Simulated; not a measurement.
# S8CuFeCr4, PBE: a self-consistent calculation at fixed positions

Program: an electronic-structure code (development build), plane waves with its own PAW datasets. The cell is strained, with displaced atoms. It was generated, and needn't be a real material.

## Input

Lengths are in Å, energies in eV and positions fractional. Keys for the starting density, mixing and convergence are left out.

```yaml
crystal:
  lattice:
    - [0.055368, 5.138628, 5.038649]
    - [5.093133, 0.002572, 5.091445]
    - [5.039024, 5.137315, 0.056681]
  atoms:
    - { symbol: S, position: [0.604896, 0.618639, 0.628849] }
    - { symbol: S, position: [0.16249, 0.631567, 0.590729] }
    - { symbol: S, position: [0.6081, 0.620577, 0.151431] }
    - { symbol: S, position: [0.6131, 0.152346, 0.606579] }
    - { symbol: S, position: [0.136619, 0.102126, 0.167488] }
    - { symbol: S, position: [0.60222, 0.12777, 0.121281] }
    - { symbol: S, position: [0.13071, 0.142057, 0.603174] }
    - { symbol: S, position: [0.132946, 0.604915, 0.133752] }
    - { symbol: Cu, position: [0.755278, 0.754185, 0.742997] }
    - { symbol: Fe, position: [0.024012, 0.011532, 0.9906] }
    - { symbol: Cr, position: [0.349839, 0.403075, 0.350255] }
    - { symbol: Cr, position: [0.843125, 0.397166, 0.387114] }
    - { symbol: Cr, position: [0.360963, 0.379302, 0.880583] }
    - { symbol: Cr, position: [0.39166, 0.855923, 0.39327] }
kpoints:
  mp_grid: { grid: [3, 3, 3], shift: [0.5, 0.0, 0.5] }
magnetization:
  spin_polarized: false
scf:
  occupations: { method: fermi_dirac }
  lower_state_search: "off"
hamiltonian:
  pseudopotentials: { kind: paw }
  xc: pbe
basis:
  ecutwfc: 420
```

## Result

- Free energy: -31836.2419 eV per cell, -2274.0173 eV per atom (its zero depends on the PAW datasets)
- Energy extrapolated to zero smearing: -31835.8473 eV per cell
- Valence electrons: 139
- k-points at the start of the run: 14
- Spin: not polarised

Electrons near each atom are the smooth valence density's integral over a sphere (radii in Å: S 1.32, Cu 1.40, Fe 1.40, Cr 1.40). The spheres may overlap, only waves up to 11 Å⁻¹ are summed, and the values aren't ionic charges.

| Atom | Electrons |
|---|---|
| S 1 | 5.43 |
| S 2 | 5.40 |
| S 3 | 5.36 |
| S 4 | 5.28 |
| S 5 | 5.32 |
| S 6 | 5.28 |
| S 7 | 5.35 |
| S 8 | 5.42 |
| Cu 9 | 18.51 |
| Fe 10 | 15.54 |
| Cr 11 | 13.39 |
| Cr 12 | 13.27 |
| Cr 13 | 13.20 |
| Cr 14 | 13.47 |

Long-wave Fourier components of the smooth valence density, as its integral over the cell times exp(-iG·r), in electrons:

| h k l | d, Å | Re | Im |
|---|---|---|---|
| 1 1 1 | 5.899 | -3.55 | 1.52 |
| 0 1 0 | 5.895 | -7.54 | 2.22 |
| 1 0 0 | 5.812 | -5.99 | -4.38 |
| 0 0 1 | 5.810 | -6.74 | -1.91 |
| 1 0 1 | 5.137 | -3.64 | -1.91 |
| 0 1 1 | 5.037 | -0.23 | -0.70 |
| 1 1 0 | 5.036 | -1.23 | -2.13 |
| 1 2 1 | 3.601 | 27.6 | -5.70 |
| 2 1 1 | 3.597 | 28.2 | -10.2 |
| 1 1 2 | 3.597 | 28.4 | -4.15 |
| 1 -1 0 | 3.596 | 28.3 | 2.32 |
| 0 1 -1 | 3.595 | 27.5 | -8.21 |
| 1 0 -1 | 3.523 | 28.3 | -6.00 |
| 2 1 2 | 3.094 | 18.1 | 30.5 |

This state isn't known to be the ground state.
